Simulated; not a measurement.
# Ag2Be4, a composed functional: a self-consistent calculation at fixed positions

Program: an electronic-structure code (development build), plane waves with its own PAW datasets. The cell is strained, with displaced atoms. It was generated, and needn't be a real material.

## Input

Lengths are in Å, energies in eV and positions fractional. Keys for the starting density, mixing and convergence are left out.

```yaml
crystal:
  lattice:
    - [0.019158, 3.161045, 3.26731]
    - [3.092244, 0.05919, 3.227279]
    - [3.173958, 3.202728, -0.022525]
  atoms:
    - { symbol: Ag, position: [0.06121, 0.928878, 0.020801] }
    - { symbol: Ag, position: [0.22866, 0.226607, 0.275723] }
    - { symbol: Be, position: [0.60053, 0.680999, 0.589787] }
    - { symbol: Be, position: [0.165086, 0.596489, 0.61543] }
    - { symbol: Be, position: [0.681989, 0.591155, 0.084881] }
    - { symbol: Be, position: [0.587687, 0.173959, 0.527829] }
kpoints:
  mp_grid: { grid: [3, 3, 3], shift: [0, 0, 0] }
magnetization:
  spin_polarized: false
scf:
  occupations: { method: fermi_dirac }
hamiltonian:
  pseudopotentials: { kind: paw }
  xc:
    exchange: pbe
    correlation: pbe
    exx: { coeff: 0.395, omega: 0.254 }
basis:
  ecutwfc: 420
```

## Result

The hybrid ran on the mesh above. Its free energy and density were then corrected to a 5×5×5 mesh, by adding the change that a PBE run showed between the two meshes.

- Free energy: -15561.3449 eV per cell, -2593.5575 eV per atom (its zero depends on the PAW datasets)
- Valence electrons: 46
- k-points at the start of the run: 14
- Spin: not polarised

Electrons near each atom are the smooth valence density's integral over a sphere (radii in Å: Ag 1.40, Be 1.31). The spheres may overlap, only waves up to 11 Å⁻¹ are summed, and the values aren't ionic charges.

| Atom | Electrons |
|---|---|
| Ag 1 | 18.46 |
| Ag 2 | 18.50 |
| Be 3 | 2.25 |
| Be 4 | 2.24 |
| Be 5 | 2.16 |
| Be 6 | 2.37 |

Long-wave Fourier components of the smooth valence density, as its integral over the cell times exp(-iG·r), in electrons:

| h k l | d, Å | Re | Im |
|---|---|---|---|
| 0 0 1 | 3.725 | 10.3 | -15.3 |
| 1 1 1 | 3.690 | 11.8 | 11.7 |
| 1 0 0 | 3.657 | 13.7 | -18.5 |
| 0 1 0 | 3.597 | 13.4 | -6.91 |
| 1 1 0 | 3.258 | 0.38 | -2.83 |
| 1 0 1 | 3.151 | -0.65 | -5.81 |
| 0 1 1 | 3.122 | -1.08 | 4.17 |
| 1 0 -1 | 2.277 | 19.0 | 0.49 |
| 2 1 1 | 2.272 | 18.3 | -1.71 |
| 0 1 -1 | 2.258 | 17.5 | 8.31 |
| 1 1 2 | 2.254 | 19.2 | -2.21 |
| 1 2 1 | 2.232 | 18.2 | 6.24 |
| 1 -1 0 | 2.183 | 15.7 | -7.03 |
| 1 1 -1 | 1.964 | 11.4 | -5.75 |

This state isn't known to be the ground state.
